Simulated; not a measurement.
# Ho2Ag2, PBE: a self-consistent calculation at fixed positions

Program: an electronic-structure code (development build), plane waves with its own PAW datasets. The cell matches entry 1509378 of the Crystallography Open Database, at 1.015 times its volume per atom.

## Input

Lengths are in Å, energies in eV and positions fractional. Keys for the starting density, mixing and convergence are left out.

```yaml
crystal:
  lattice:
    - [3.61036881, 0.0, 0.0]
    - [0.0, 7.22073763, 0.0]
    - [0.0, 0.0, 3.61036881]
  atoms:
    - { symbol: Ho, position: [0.5, 0.25, 0.5], spin: 4.0 }
    - { symbol: Ho, position: [0.5, 0.75, 0.5], spin: 4.0 }
    - { symbol: Ag, position: [0.0, 0.0, 0.0] }
    - { symbol: Ag, position: [0.0, 0.5, 0.0] }
kpoints:
  mp_grid: { grid: [5, 3, 5], shift: [0.0, 0.0, 0.0] }
magnetization:
  spin_polarized: true
scf:
  occupations: { method: fermi_dirac }
hamiltonian:
  pseudopotentials: { kind: paw }
  xc: pbe
basis:
  ecutwfc: 420
```

## Result

- Free energy: -37821.1589 eV per cell, -9455.2897 eV per atom (its zero depends on the PAW datasets)
- Energy extrapolated to zero smearing: -37821.0333 eV per cell
- Valence electrons: 80
- k-points at the start of the run: 38 (the crystal's symmetry wasn't imposed)
- Spin: collinear
- Total spin moment of the cell: about 7.2 μB

Electrons near each atom are the smooth valence density's integral over a sphere (radii in Å: Ho 1.40, Ag 1.40). The spheres may overlap, only waves up to 11 Å⁻¹ are summed, and the values aren't ionic charges. The spin moments are the program's own, from other spheres that don't overlap.

| Atom | Electrons | Spin moment, μB |
|---|---|---|
| Ho 1 | 18.85 | 3.55 |
| Ho 2 | 18.85 | 3.55 |
| Ag 3 | 18.15 | 0.01 |
| Ag 4 | 18.15 | 0.01 |

Long-wave Fourier components of the smooth valence density, as its integral over the cell times exp(-iG·r), in electrons:

| h k l | d, Å | Re | Im |
|---|---|---|---|
| 0 2 0 | 3.610 | -1.74 | 0.00 |
| 0 0 1 | 3.610 | -1.75 | 0.00 |
| 1 0 0 | 3.610 | -1.75 | 0.00 |
| 0 2 1 | 2.553 | 45.9 | 0.00 |
| 0 2 -1 | 2.553 | 45.9 | 0.00 |
| 1 2 0 | 2.553 | 45.9 | 0.00 |
| 1 -2 0 | 2.553 | 45.9 | 0.00 |
| 1 0 1 | 2.553 | 45.9 | 0.00 |
| 1 0 -1 | 2.553 | 45.9 | 0.00 |
| 1 2 1 | 2.084 | -2.36 | 0.00 |
| 1 2 -1 | 2.084 | -2.36 | 0.00 |
| 1 -2 1 | 2.084 | -2.36 | 0.00 |
| 1 -2 -1 | 2.084 | -2.36 | 0.00 |
| 0 4 0 | 1.805 | 30.6 | 0.00 |

This state isn't known to be the ground state. An open f shell has many self-consistent states, and a run often ends in a higher one.
